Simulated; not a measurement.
# Ge2BaAl2, r2SCAN: a self-consistent calculation at fixed positions

Program: an electronic-structure code (development build), plane waves with its own PAW datasets. The cell is a known structure type with other elements put in, at an estimated volume, with no exact symmetry. It was generated, and needn't be a real material.

## Input

Lengths are in Å, energies in eV and positions fractional. Keys for the starting density, mixing and convergence are left out.

```yaml
crystal:
  lattice:
    - [-0.05454301, 4.06214819, -0.01600849]
    - [4.0822615, -0.05454301, 0.02697866]
    - [1.97049679, 2.02953341, -6.48902443]
  atoms:
    - { symbol: Ge, position: [0.435459, 0.344196, 0.275492] }
    - { symbol: Ge, position: [0.644571, 0.671521, 0.634706] }
    - { symbol: Ba, position: [0.009741, 0.970009, 0.997462] }
    - { symbol: Al, position: [0.765506, 0.219286, 0.51118] }
    - { symbol: Al, position: [0.195612, 0.684023, 0.471642] }
kpoints:
  mp_grid: { grid: [5, 5, 3], shift: [0.0, 0.0, 0.5] }
magnetization:
  spin_polarized: false
scf:
  occupations: { method: gaussian, width: 0.143 }
  lower_state_search: "off"
hamiltonian:
  pseudopotentials: { kind: paw }
  xc: r2scan
basis:
  ecutwfc: 500
```

## Result

- Free energy: -15650.8691 eV per cell, -3130.1738 eV per atom (its zero depends on the PAW datasets)
- Energy extrapolated to zero smearing: -15650.8647 eV per cell
- Valence electrons: 44
- k-points at the start of the run: 38
- Spin: not polarised

Electrons near each atom are the smooth valence density's integral over a sphere (radii in Å: Ge 1.40, Ba 1.40, Al 1.40). The spheres may overlap, only waves up to 11 Å⁻¹ are summed, and the values aren't ionic charges.

| Atom | Electrons |
|---|---|
| Ge 1 | 13.32 |
| Ge 2 | 13.67 |
| Ba 3 | 7.37 |
| Al 4 | 2.74 |
| Al 5 | 2.68 |

Long-wave Fourier components of the smooth valence density, as the integral over the cell of the density times exp(-iG·r), in electrons:

| h k l | d, Å | Re | Im |
|---|---|---|---|
| 0 0 1 | 6.494 | -7.16 | -3.21 |
| 0 1 0 | 3.908 | -6.89 | 1.46 |
| 1 0 1 | 3.884 | -0.60 | -0.52 |
| 0 1 1 | 3.879 | -6.65 | -1.67 |
| 1 0 0 | 3.868 | -11.7 | 4.17 |
| 0 0 2 | 3.247 | -5.74 | -6.67 |
| 0 1 -1 | 2.989 | 21.7 | -5.75 |
| 1 0 2 | 2.973 | 21.8 | 5.85 |
| 1 0 -1 | 2.951 | 18.0 | -9.08 |
| 0 1 2 | 2.950 | 19.5 | 9.96 |
| 1 -1 0 | 2.918 | 19.8 | -4.23 |
| 1 1 1 | 2.841 | 20.4 | -0.27 |
| 1 -1 1 | 2.676 | -10.0 | -1.72 |
| 1 -1 -1 | 2.647 | 1.88 | -0.27 |

This state isn't known to be the ground state.
